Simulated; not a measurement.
# PbCl3Rh, r2SCAN: a self-consistent calculation at fixed positions

Program: an electronic-structure code (development build), plane waves with its own PAW datasets. The cell is a known structure type with other elements put in, at an estimated volume. It was generated, and needn't be a real material.

## Input

Lengths are in Å, energies in eV and positions fractional. Keys for the starting density, mixing and convergence are left out.

```yaml
crystal:
  lattice:
    - [5.126715, 0.0, 0.0]
    - [0.0, 5.126715, 0.0]
    - [0.0, 0.0, 5.126715]
  atoms:
    - { symbol: Pb, position: [0.5, 0.5, 0.5] }
    - { symbol: Cl, position: [0.0, 0.5, 0.5] }
    - { symbol: Cl, position: [0.5, 0.0, 0.5] }
    - { symbol: Cl, position: [0.5, 0.5, 0.0] }
    - { symbol: Rh, position: [0.0, 0.0, 0.0] }
kpoints:
  mp_grid: { grid: [4, 4, 4], shift: [0.0, 0.0, 0.0] }
magnetization:
  spin_polarized: false
scf:
  occupations: { method: fermi_dirac }
  lower_state_search: "off"
hamiltonian:
  pseudopotentials: { kind: paw }
  xc: r2scan
basis:
  ecutwfc: 500
```

## Result

- Free energy: -21585.6607 eV per cell, -4317.1321 eV per atom (its zero depends on the PAW datasets)
- Energy extrapolated to zero smearing: -21585.4461 eV per cell
- Valence electrons: 52
- k-points at the start of the run: 10
- Spin: not polarised

Electrons near each atom are the smooth valence density's integral over a sphere (radii in Å: Pb 1.40, Cl 1.28, Rh 1.40). The spheres may overlap, only waves up to 11 Å⁻¹ are summed, and the values aren't ionic charges.

| Atom | Electrons |
|---|---|
| Pb 1 | 12.08 |
| Cl 2 | 6.28 |
| Cl 3 | 6.28 |
| Cl 4 | 6.28 |
| Rh 5 | 15.60 |

Long-wave Fourier components of the smooth valence density, as its integral over the cell times exp(-iG·r), in electrons:

| h k l | d, Å | Re | Im |
|---|---|---|---|
| 0 0 1 | 5.127 | -2.09 | 0.00 |
| 0 1 0 | 5.127 | -2.09 | 0.00 |
| 1 0 0 | 5.127 | -2.09 | 0.00 |
| 0 1 1 | 3.625 | 16.6 | 0.00 |
| 0 1 -1 | 3.625 | 16.6 | 0.00 |
| 1 0 1 | 3.625 | 16.6 | 0.00 |
| 1 0 -1 | 3.625 | 16.6 | 0.00 |
| 1 1 0 | 3.625 | 16.6 | 0.00 |
| 1 -1 0 | 3.625 | 16.6 | 0.00 |
| 1 1 1 | 2.960 | 13.6 | 0.00 |
| 1 1 -1 | 2.960 | 13.6 | 0.00 |
| 1 -1 1 | 2.960 | 13.6 | 0.00 |
| 1 -1 -1 | 2.960 | 13.6 | 0.00 |
| 0 0 2 | 2.563 | 23.8 | 0.00 |

This state isn't known to be the ground state.
